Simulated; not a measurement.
# Nb4B8Co4, a composed functional: a self-consistent calculation at fixed positions

Program: an electronic-structure code (development build), plane waves with its own PAW datasets. The cell matches entry 1510988 of the Crystallography Open Database, at 0.979 times its volume per atom.

## Input

Lengths are in Å, energies in eV and positions fractional. Keys for the starting density, mixing and convergence are left out.

```yaml
crystal:
  lattice:
    - [6.013776, 0.0, 0.0]
    - [0.0, 3.104685, 0.0]
    - [0.0, 0.0, 8.156376]
  atoms:
    - { symbol: Nb, position: [0.135, 0.25, 0.13] }
    - { symbol: Nb, position: [0.365, 0.75, 0.63] }
    - { symbol: Nb, position: [0.635, 0.25, 0.37] }
    - { symbol: Nb, position: [0.865, 0.75, 0.87] }
    - { symbol: B, position: [0.17, 0.25, 0.808] }
    - { symbol: B, position: [0.33, 0.75, 0.308] }
    - { symbol: B, position: [0.67, 0.25, 0.692] }
    - { symbol: B, position: [0.83, 0.75, 0.192] }
    - { symbol: B, position: [0.242, 0.25, 0.404] }
    - { symbol: B, position: [0.258, 0.75, 0.904] }
    - { symbol: B, position: [0.742, 0.25, 0.096] }
    - { symbol: B, position: [0.758, 0.75, 0.596] }
    - { symbol: Co, position: [0.995, 0.25, 0.62] }
    - { symbol: Co, position: [0.505, 0.75, 0.12] }
    - { symbol: Co, position: [0.495, 0.25, 0.88] }
    - { symbol: Co, position: [0.005, 0.75, 0.38] }
kpoints:
  mp_grid: { grid: [3, 6, 3], shift: [0.5, 0.0, 0.0] }
magnetization:
  spin_polarized: false
scf:
  occupations: { method: methfessel_paxton, width: 0.0385 }
  lower_state_search: "off"
hamiltonian:
  pseudopotentials: { kind: paw }
  xc: { exchange: r2scan, correlation: pbe }
basis:
  ecutwfc: 500
```

## Result

- Free energy: -40037.2017 eV per cell, -2502.3251 eV per atom (its zero depends on the PAW datasets)
- Energy extrapolated to zero smearing: -40037.2017 eV per cell
- Valence electrons: 144
- k-points at the start of the run: 16
- Spin: not polarised

Electrons near each atom are the smooth valence density's integral over a sphere (radii in Å: Nb 1.40, B 1.15, Co 1.39). The spheres may overlap, only waves up to 11 Å⁻¹ are summed, and the values aren't ionic charges.

| Atom | Electrons |
|---|---|
| Nb 1 | 11.57 |
| Nb 2 | 11.57 |
| Nb 3 | 11.57 |
| Nb 4 | 11.57 |
| B 5 | 3.51 |
| B 6 | 3.51 |
| B 7 | 3.51 |
| B 8 | 3.51 |
| B 9 | 3.28 |
| B 10 | 3.28 |
| B 11 | 3.28 |
| B 12 | 3.28 |
| Co 13 | 17.74 |
| Co 14 | 17.74 |
| Co 15 | 17.74 |
| Co 16 | 17.74 |

Long-wave Fourier components of the smooth valence density, as its integral over the cell times exp(-iG·r), in electrons:

| h k l | d, Å | Re | Im |
|---|---|---|---|
| 1 0 1 | 4.840 | -24.7 | 0.00 |
| 1 0 -1 | 4.840 | -24.7 | 0.00 |
| 0 0 2 | 4.078 | -1.88 | 0.00 |
| 1 0 2 | 3.375 | -11.2 | 0.00 |
| 1 0 -2 | 3.375 | 11.2 | 0.00 |
| 2 0 0 | 3.007 | 38.7 | 0.00 |
| 0 1 1 | 2.902 | 17.1 | 0.00 |
| 0 1 -1 | 2.902 | -17.1 | 0.00 |
| 2 0 1 | 2.821 | -16.5 | 0.00 |
| 2 0 -1 | 2.821 | 16.5 | 0.00 |
| 1 1 1 | 2.613 | -10.4 | 0.00 |
| 1 1 -1 | 2.613 | -10.4 | 0.00 |
| 1 -1 1 | 2.613 | 10.4 | 0.00 |
| 1 -1 -1 | 2.613 | 10.4 | 0.00 |

This state isn't known to be the ground state.
